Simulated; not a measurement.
# In2Li2O3, a composed functional: a self-consistent calculation at fixed positions

Program: an electronic-structure code (development build), plane waves with its own PAW datasets. The cell is a crystal's, with a point defect. It was generated, and needn't be a real material.

## Input

Lengths are in Å, energies in eV and positions fractional. Keys for the starting density, mixing and convergence are left out.

```yaml
crystal:
  lattice:
    - [-0.009564, 4.395577, 0.009224]
    - [4.433139, -0.009564, 0.041557]
    - [2.16742, 2.183159, -4.716863]
  atoms:
    - { symbol: In, position: [0.982191, 0.00712, 0.990158] }
    - { symbol: In, position: [0.751453, 0.284216, 0.501582] }
    - { symbol: Li, position: [0.55219, 0.4925, 0.99075] }
    - { symbol: Li, position: [0.285721, 0.760026, 0.480166] }
    - { symbol: O, position: [0.965486, 0.490492, 0.990004] }
    - { symbol: O, position: [0.499548, 0.952203, 0.004849] }
    - { symbol: O, position: [0.742771, 0.703152, 0.508511] }
kpoints:
  mp_grid: { grid: [5, 5, 4], shift: [0.0, 0.0, 0.0] }
magnetization:
  spin_polarized: false
scf:
  occupations: { method: fermi_dirac, width: 0.0421 }
  lower_state_search: "off"
hamiltonian:
  pseudopotentials: { kind: paw }
  xc: { exchange: b88, correlation: lyp }
basis:
  ecutwfc: 420
```

## Result

- Free energy: -13346.7229 eV per cell, -1906.6747 eV per atom (its zero depends on the PAW datasets)
- Energy extrapolated to zero smearing: -13346.7217 eV per cell
- Valence electrons: 50
- k-points at the start of the run: 51
- Spin: not polarised

Electrons near each atom are the smooth valence density's integral over a sphere (radii in Å: In 1.40, Li 1.40, O 0.95). The spheres may overlap, only waves up to 11 Å⁻¹ are summed, and the values aren't ionic charges.

| Atom | Electrons |
|---|---|
| In 1 | 11.51 |
| In 2 | 11.72 |
| Li 3 | 3.39 |
| Li 4 | 2.79 |
| O 5 | 5.65 |
| O 6 | 5.65 |
| O 7 | 5.71 |

Long-wave Fourier components of the smooth valence density, as its integral over the cell times exp(-iG·r), in electrons:

| h k l | d, Å | Re | Im |
|---|---|---|---|
| 0 0 1 | 4.742 | 5.42 | 1.13 |
| 0 1 0 | 4.045 | 3.52 | -1.22 |
| 1 0 0 | 3.994 | 6.33 | 15.1 |
| 0 1 1 | 3.987 | 10.3 | 2.54 |
| 1 0 1 | 3.982 | 6.73 | -8.47 |
| 1 -1 0 | 3.128 | -4.54 | -1.24 |
| 1 1 1 | 3.114 | -4.24 | 1.14 |
| 1 -1 1 | 2.623 | 4.50 | 3.82 |
| 1 1 0 | 2.623 | 4.66 | -5.83 |
| 1 -1 -1 | 2.599 | 4.19 | 2.20 |
| 0 1 -1 | 2.597 | 6.88 | 1.60 |
| 1 1 2 | 2.584 | 4.56 | -4.14 |
| 1 0 -1 | 2.571 | 5.77 | -7.44 |
| 1 0 2 | 2.561 | 4.81 | 12.3 |

This state isn't known to be the ground state.
